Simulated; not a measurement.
# P2Au2Dy2, r2SCAN: a self-consistent calculation at fixed positions

Program: an electronic-structure code (development build), plane waves with its own PAW datasets. The cell is a known structure type with other elements put in, then strained and with its atoms displaced. It was generated, and needn't be a real material.

## Input

Lengths are in Å, energies in eV and positions fractional. Keys for the starting density, mixing and convergence are left out.

```yaml
crystal:
  lattice:
    - [4.278721, -0.074957, -0.03363]
    - [-2.204275, 3.595988, 0.061823]
    - [-0.062349, 0.09635, 7.687357]
  atoms:
    - { symbol: P, position: [0.3121, 0.7079, 0.718239], spin: 0.0 }
    - { symbol: P, position: [0.682614, 0.329056, 0.22414], spin: 0.0 }
    - { symbol: Au, position: [0.37778, 0.649542, 0.265984], spin: 0.0 }
    - { symbol: Au, position: [0.725409, 0.34096, 0.770138], spin: 0.0 }
    - { symbol: Dy, position: [0.958003, 0.939893, 0.965268], spin: 5.0 }
    - { symbol: Dy, position: [0.046257, 0.012787, 0.51213], spin: 5.0 }
kpoints:
  mp_grid: { grid: [5, 5, 3], shift: [0.5, 0.5, 0.0] }
magnetization:
  spin_polarized: true
scf:
  occupations: { method: fermi_dirac, width: 0.0627 }
hamiltonian:
  pseudopotentials: { kind: paw }
  xc: r2scan
total_charge: -1
basis:
  ecutwfc: 500
```

## Result

- Free energy: -49070.0686 eV per cell, -8178.3448 eV per atom (its zero depends on the PAW datasets)
- Energy extrapolated to zero smearing: -49070.0137 eV per cell
- Valence electrons: 89
- k-points at the start of the run: 38
- Spin: collinear
- Total spin moment of the cell: about 9.2 μB

Electrons near each atom are the smooth valence density's integral over a sphere (radii in Å: P 1.39, Au 1.40, Dy 1.40). The spheres may overlap, only waves up to 11 Å⁻¹ are summed, and the values aren't ionic charges. The spin moments are the program's own, from other spheres that don't overlap.

| Atom | Electrons | Spin moment, μB |
|---|---|---|
| P 1 | 5.34 | -0.02 |
| P 2 | 4.85 | -0.02 |
| Au 3 | 18.23 | 0.00 |
| Au 4 | 18.54 | 0.00 |
| Dy 5 | 18.08 | 4.53 |
| Dy 6 | 18.04 | 4.50 |

Long-wave Fourier components of the smooth valence density, as its integral over the cell times exp(-iG·r), in electrons:

| h k l | d, Å | Re | Im |
|---|---|---|---|
| 0 0 1 | 7.685 | -0.08 | 5.28 |
| 0 0 2 | 3.842 | -4.38 | 8.40 |
| 1 -1 0 | 3.724 | 12.6 | -0.67 |
| 1 0 0 | 3.609 | 13.5 | 3.54 |
| 0 1 0 | 3.556 | 10.2 | 3.92 |
| 1 -1 -1 | 3.386 | -19.7 | 2.61 |
| 1 -1 1 | 3.317 | 17.5 | -5.79 |
| 1 0 -1 | 3.267 | 18.1 | -0.46 |
| 1 0 1 | 3.266 | -17.1 | 21.5 |
| 0 1 1 | 3.258 | 14.3 | 7.61 |
| 0 1 -1 | 3.197 | -16.8 | -1.99 |
| 1 -1 -2 | 2.710 | 32.9 | -8.49 |
| 0 1 2 | 2.643 | 32.0 | 3.52 |
| 1 -1 2 | 2.639 | 31.6 | -5.13 |

This state isn't known to be the ground state. An open f shell has many self-consistent states, and a run often ends in a higher one.
